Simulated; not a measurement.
# S2CuSc, LC-ωPBE: a self-consistent calculation at fixed positions

Program: an electronic-structure code (development build), plane waves with its own PAW datasets. The cell is strained, with displaced atoms. It was generated, and needn't be a real material.

## Input

Lengths are in Å, energies in eV and positions fractional. Keys for the starting density, mixing and convergence are left out.

```yaml
crystal:
  lattice:
    - [1.897429, 3.313289, -0.017201]
    - [-1.880613, 3.30358, -0.004977]
    - [-0.019967, -0.020915, 6.22352]
  atoms:
    - { symbol: S, position: [0.333357, 0.32444, 0.77628] }
    - { symbol: S, position: [0.652036, 0.691538, 0.232942] }
    - { symbol: Cu, position: [0.264569, 0.420441, 0.428342] }
    - { symbol: Sc, position: [0.929306, 0.067563, 0.945485] }
kpoints:
  mp_grid: { grid: [3, 3, 2], shift: [0, 0, 0] }
magnetization:
  spin_polarized: false
scf:
  occupations: { method: fermi_dirac }
hamiltonian:
  pseudopotentials: { kind: paw }
  xc: lc_wpbe
basis:
  ecutwfc: 420
```

## Result

The hybrid ran on the mesh above. Its free energy and density were then corrected to a 6×6×3 mesh, by adding the change that a PBE run showed between the two meshes.

- Free energy: -10574.3957 eV per cell, -2643.5989 eV per atom (its zero depends on the PAW datasets)
- Valence electrons: 42
- k-points at the start of the run: 10
- Spin: not polarised

Electrons near each atom are the smooth valence density's integral over a sphere (radii in Å: S 1.32, Cu 1.40, Sc 1.40). The spheres may overlap, only waves up to 11 Å⁻¹ are summed, and the values aren't ionic charges.

| Atom | Electrons |
|---|---|
| S 1 | 5.71 |
| S 2 | 5.42 |
| Cu 3 | 18.54 |
| Sc 4 | 9.54 |

Long-wave Fourier components of the smooth valence density, as the integral over the cell of the density times exp(-iG·r), in electrons:

| h k l | d, Å | Re | Im |
|---|---|---|---|
| 0 0 1 | 6.223 | -5.89 | -4.71 |
| 1 1 0 | 3.308 | -2.84 | 14.1 |
| 1 0 0 | 3.288 | 1.23 | -12.4 |
| 0 1 0 | 3.274 | -9.77 | -9.90 |
| 0 0 2 | 3.112 | 8.76 | 16.0 |
| 1 1 -1 | 2.929 | 8.99 | -16.2 |
| 1 0 -1 | 2.918 | 8.76 | 12.7 |
| 1 1 1 | 2.913 | 11.9 | -7.13 |
| 0 1 1 | 2.900 | 18.6 | 10.8 |
| 1 0 1 | 2.897 | 2.94 | 17.7 |
| 0 1 -1 | 2.895 | 13.8 | -3.40 |
| 1 1 -2 | 2.274 | 11.8 | 8.16 |
| 1 0 -2 | 2.270 | -5.21 | -7.91 |
| 1 1 2 | 2.259 | -7.83 | 6.23 |

This state isn't known to be the ground state.
